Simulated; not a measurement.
# O6RuBa2La, r2SCAN: a self-consistent calculation at fixed positions

Program: an electronic-structure code (development build), plane waves with its own PAW datasets. The cell is a known structure type with other elements put in, then strained and with its atoms displaced. It was generated, and needn't be a real material.

## Input

Lengths are in Å, energies in eV and positions fractional. Keys for the starting density, mixing and convergence are left out.

```yaml
crystal:
  lattice:
    - [-0.007856, 4.349677, 4.283177]
    - [4.319188, -0.018822, 4.294144]
    - [4.312221, 4.353676, -0.011855]
  atoms:
    - { symbol: O, position: [0.76648, 0.245775, 0.226944] }
    - { symbol: O, position: [0.252396, 0.785426, 0.19367] }
    - { symbol: O, position: [0.276593, 0.80661, 0.723693] }
    - { symbol: O, position: [0.775218, 0.205884, 0.75268] }
    - { symbol: O, position: [0.2348, 0.225526, 0.734924] }
    - { symbol: O, position: [0.743162, 0.795853, 0.237867] }
    - { symbol: Ru, position: [0.047512, 0.975209, 0.991891] }
    - { symbol: Ba, position: [0.245861, 0.266658, 0.237784] }
    - { symbol: Ba, position: [0.744269, 0.767741, 0.759285] }
    - { symbol: La, position: [0.471058, 0.550938, 0.463478] }
kpoints:
  mp_grid: { grid: [4, 4, 4], shift: [0.0, 0.0, 0.0] }
magnetization:
  spin_polarized: false
scf:
  occupations: { method: methfessel_paxton, width: 0.0113 }
  lower_state_search: "off"
hamiltonian:
  pseudopotentials: { kind: paw }
  xc: r2scan
basis:
  ecutwfc: 500
```

## Result

- Free energy: -27503.1900 eV per cell, -2750.3190 eV per atom (its zero depends on the PAW datasets)
- Energy extrapolated to zero smearing: -27503.1901 eV per cell
- Valence electrons: 83
- k-points at the start of the run: 36
- Spin: not polarised

Electrons near each atom are the smooth valence density's integral over a sphere (radii in Å: O 0.95, Ru 1.40, Ba 1.40, La 1.40). The spheres may overlap, only waves up to 11 Å⁻¹ are summed, and the values aren't ionic charges.

| Atom | Electrons |
|---|---|
| O 1 | 5.60 |
| O 2 | 5.86 |
| O 3 | 5.72 |
| O 4 | 5.57 |
| O 5 | 5.68 |
| O 6 | 5.65 |
| Ru 7 | 15.79 |
| Ba 8 | 7.31 |
| Ba 9 | 7.33 |
| La 10 | 8.53 |

Long-wave Fourier components of the smooth valence density, as the integral over the cell of the density times exp(-iG·r), in electrons:

| h k l | d, Å | Re | Im |
|---|---|---|---|
| 0 1 0 | 5.008 | 13.0 | 3.63 |
| 0 0 1 | 4.997 | 8.33 | -0.62 |
| 1 0 0 | 4.991 | 5.71 | -4.78 |
| 1 1 1 | 4.979 | 9.83 | -1.73 |
| 1 0 1 | 4.361 | 17.4 | 0.24 |
| 0 1 1 | 4.320 | 17.3 | 5.37 |
| 1 1 0 | 4.295 | 17.2 | -5.45 |
| 1 -1 0 | 3.074 | 10.5 | 0.82 |
| 0 1 -1 | 3.068 | 11.5 | -2.33 |
| 1 1 2 | 3.064 | 11.5 | -0.52 |
| 2 1 1 | 3.052 | 10.5 | -6.79 |
| 1 0 -1 | 3.046 | 11.0 | -2.83 |
| 1 2 1 | 3.045 | 13.0 | 2.08 |
| 1 -1 1 | 2.630 | 4.43 | -5.08 |

This state isn't known to be the ground state.
